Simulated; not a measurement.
# Sr2Ag4H8, r2SCAN: a self-consistent calculation at fixed positions

Program: an electronic-structure code (development build), plane waves with its own PAW datasets. The cell is a known structure type with other elements put in, then strained and with its atoms displaced. It was generated, and needn't be a real material.

## Input

Lengths are in Å, energies in eV and positions fractional. Keys for the starting density, mixing and convergence are left out.

```yaml
crystal:
  lattice:
    - [-0.028468, 5.850232, 0.087317]
    - [6.00754, -0.028468, -0.027196]
    - [3.016752, 2.823501, -6.099525]
  atoms:
    - { symbol: Sr, position: [0.976616, 0.001596, 0.000218] }
    - { symbol: Sr, position: [0.736791, 0.241093, 0.508535] }
    - { symbol: Ag, position: [0.256988, 0.226165, 0.532274] }
    - { symbol: Ag, position: [0.008076, 0.500028, 0.013659] }
    - { symbol: Ag, position: [0.490907, 0.989785, 0.997601] }
    - { symbol: Ag, position: [0.753535, 0.757676, 0.470824] }
    - { symbol: H, position: [0.853867, 0.689804, 0.604492] }
    - { symbol: H, position: [0.441024, 0.781981, 0.110963] }
    - { symbol: H, position: [0.529167, 0.710306, 0.611211] }
    - { symbol: H, position: [0.437487, 0.116702, 0.101521] }
    - { symbol: H, position: [0.878679, 0.540707, 0.898786] }
    - { symbol: H, position: [0.29761, 0.139359, 0.397249] }
    - { symbol: H, position: [0.212576, 0.551977, 0.894354] }
    - { symbol: H, position: [0.311211, 0.442882, 0.408002] }
kpoints:
  mp_grid: { grid: [4, 4, 3], shift: [0.0, 0.5, 0.5] }
magnetization:
  spin_polarized: false
scf:
  occupations: { method: cold, width: 0.0246 }
  lower_state_search: "off"
hamiltonian:
  pseudopotentials: { kind: paw }
  xc: r2scan
basis:
  ecutwfc: 500
```

## Result

- Free energy: -37624.7630 eV per cell, -2687.4831 eV per atom (its zero depends on the PAW datasets)
- Energy extrapolated to zero smearing: -37624.7628 eV per cell
- Valence electrons: 104
- k-points at the start of the run: 24
- Spin: not polarised

Electrons near each atom are the smooth valence density's integral over a sphere (radii in Å: Sr 1.40, Ag 1.40, H 0.66). The spheres may overlap, only waves up to 11 Å⁻¹ are summed, and the values aren't ionic charges.

| Atom | Electrons |
|---|---|
| Sr 1 | 8.16 |
| Sr 2 | 8.13 |
| Ag 3 | 18.99 |
| Ag 4 | 18.94 |
| Ag 5 | 19.02 |
| Ag 6 | 18.88 |
| H 7 | 1.03 |
| H 8 | 1.39 |
| H 9 | 1.00 |
| H 10 | 1.05 |
| H 11 | 0.98 |
| H 12 | 1.05 |
| H 13 | 1.39 |
| H 14 | 1.20 |

Long-wave Fourier components of the smooth valence density, as its integral over the cell times exp(-iG·r), in electrons:

| h k l | d, Å | Re | Im |
|---|---|---|---|
| 0 0 1 | 6.127 | 0.56 | -0.40 |
| 0 1 1 | 5.413 | 8.67 | 8.39 |
| 0 1 0 | 5.375 | 9.25 | -4.64 |
| 1 0 0 | 5.339 | 4.47 | 4.81 |
| 1 0 1 | 5.219 | 12.2 | -8.20 |
| 1 -1 0 | 4.210 | -0.20 | -0.94 |
| 1 1 1 | 4.171 | 0.26 | 0.45 |
| 1 -1 -1 | 3.515 | -46.8 | 3.23 |
| 1 1 0 | 3.472 | -46.7 | -0.11 |
| 1 -1 1 | 3.427 | -45.2 | 4.73 |
| 1 1 2 | 3.425 | -44.7 | 2.04 |
| 1 0 -1 | 3.396 | 2.52 | -5.78 |
| 0 1 2 | 3.392 | -0.98 | -3.61 |
| 0 1 -1 | 3.364 | -1.62 | 5.74 |

This state isn't known to be the ground state.
